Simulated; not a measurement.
# O12Nb2La2Ba4, a composed functional: a self-consistent calculation at fixed positions

Program: an electronic-structure code (development build), plane waves with its own PAW datasets. The cell is disordered. It was generated, and needn't be a real material.

## Input

Lengths are in Å, energies in eV and positions fractional. Keys for the starting density, mixing and convergence are left out.

```yaml
crystal:
  lattice:
    - [7.574885, 1.501572, -0.67695]
    - [0.210611, 6.884012, -1.51709]
    - [-0.417029, 1.060478, 6.490371]
  atoms:
    - { symbol: O, position: [0.402475, 0.589212, 0.000835] }
    - { symbol: O, position: [0.311479, 0.156391, 0.233124] }
    - { symbol: O, position: [0.348406, 0.814396, 0.791605] }
    - { symbol: O, position: [0.719244, 0.673899, 0.971265] }
    - { symbol: Nb, position: [0.200741, 0.421186, 0.441708], spin: 1.0 }
    - { symbol: Nb, position: [0.927356, 0.135162, 0.719691], spin: -1.0 }
    - { symbol: La, position: [0.53132, 0.820658, 0.263127] }
    - { symbol: La, position: [0.321088, 0.183421, 0.846827] }
    - { symbol: Ba, position: [0.065332, 0.683679, 0.8322] }
    - { symbol: Ba, position: [0.572, 0.479804, 0.677321] }
    - { symbol: Ba, position: [0.693569, 0.224553, 0.17782] }
    - { symbol: Ba, position: [0.085768, 0.876233, 0.337538] }
    - { symbol: O, position: [0.979299, 0.354269, 0.148807] }
    - { symbol: O, position: [0.870478, 0.44948, 0.921911] }
    - { symbol: O, position: [0.829047, 0.604472, 0.542775] }
    - { symbol: O, position: [0.432105, 0.501981, 0.295906] }
    - { symbol: O, position: [0.911994, 0.382898, 0.426631] }
    - { symbol: O, position: [0.264813, 0.462654, 0.116228] }
    - { symbol: O, position: [0.564045, 0.854071, 0.821908] }
    - { symbol: O, position: [0.793726, 0.891117, 0.507805] }
kpoints:
  mp_grid: { grid: [3, 3, 3], shift: [0.5, 0.5, 0.5] }
magnetization:
  spin_polarized: true
scf:
  occupations: { method: fermi_dirac, width: 0.0657 }
hamiltonian:
  pseudopotentials: { kind: paw }
  xc:
    exchange: { pbe: { weight: 1.0, kappa: 0.554, mu: 0.1344 } }
    correlation: { pbe: { weight: 1.0, beta: 0.0885 } }
basis:
  ecutwfc: 420
```

## Result

- Free energy: -51367.6177 eV per cell, -2568.3809 eV per atom (its zero depends on the PAW datasets)
- Energy extrapolated to zero smearing: -51367.5441 eV per cell
- Valence electrons: 160
- k-points at the start of the run: 14
- Spin: collinear
- Total spin moment of the cell: about 1.3 μB

Electrons near each atom are the smooth valence density's integral over a sphere (radii in Å: O 0.95, Nb 1.40, La 1.40, Ba 1.40). The spheres may overlap, only waves up to 11 Å⁻¹ are summed, and the values aren't ionic charges. The spin moments are the program's own, from other spheres that don't overlap.

| Atom | Electrons | Spin moment, μB |
|---|---|---|
| O 1 | 5.46 | 0.19 |
| O 2 | 5.51 | 0.04 |
| O 3 | 5.44 | 0.16 |
| O 4 | 5.43 | 0.02 |
| Nb 5 | 11.16 | 1.11 |
| Nb 6 | 11.10 | -1.46 |
| La 7 | 8.15 | 0.01 |
| La 8 | 8.27 | 0.07 |
| Ba 9 | 7.50 | 0.01 |
| Ba 10 | 7.52 | 0.04 |
| Ba 11 | 7.42 | -0.01 |
| Ba 12 | 7.43 | 0.01 |
| O 13 | 5.40 | 0.01 |
| O 14 | 5.45 | 0.04 |
| O 15 | 5.42 | 0.00 |
| O 16 | 5.56 | 0.28 |
| O 17 | 5.45 | 0.00 |
| O 18 | 5.49 | 0.21 |
| O 19 | 5.39 | 0.14 |
| O 20 | 5.46 | 0.03 |

Long-wave Fourier components of the smooth valence density, as its integral over the cell times exp(-iG·r), in electrons:

| h k l | d, Å | Re | Im |
|---|---|---|---|
| 1 0 0 | 7.488 | 1.88 | -3.56 |
| 0 1 0 | 6.848 | -22.3 | -1.15 |
| 0 0 1 | 6.542 | 2.01 | -0.05 |
| 1 1 0 | 5.765 | -6.60 | -9.15 |
| 1 0 -1 | 5.209 | -4.09 | -9.85 |
| 0 1 -1 | 4.803 | 6.77 | -5.87 |
| 1 0 1 | 4.686 | -22.5 | 0.26 |
| 0 1 1 | 4.661 | -11.3 | 9.29 |
| 1 1 -1 | 4.575 | -9.12 | -12.2 |
| 1 -1 0 | 4.554 | 5.35 | 18.0 |
| 1 1 1 | 4.112 | 9.03 | -3.62 |
| 1 -1 -1 | 3.818 | -13.3 | -1.57 |
| 2 0 0 | 3.744 | -1.93 | 18.5 |
| 2 1 0 | 3.663 | 15.6 | 2.25 |

This state isn't known to be the ground state.
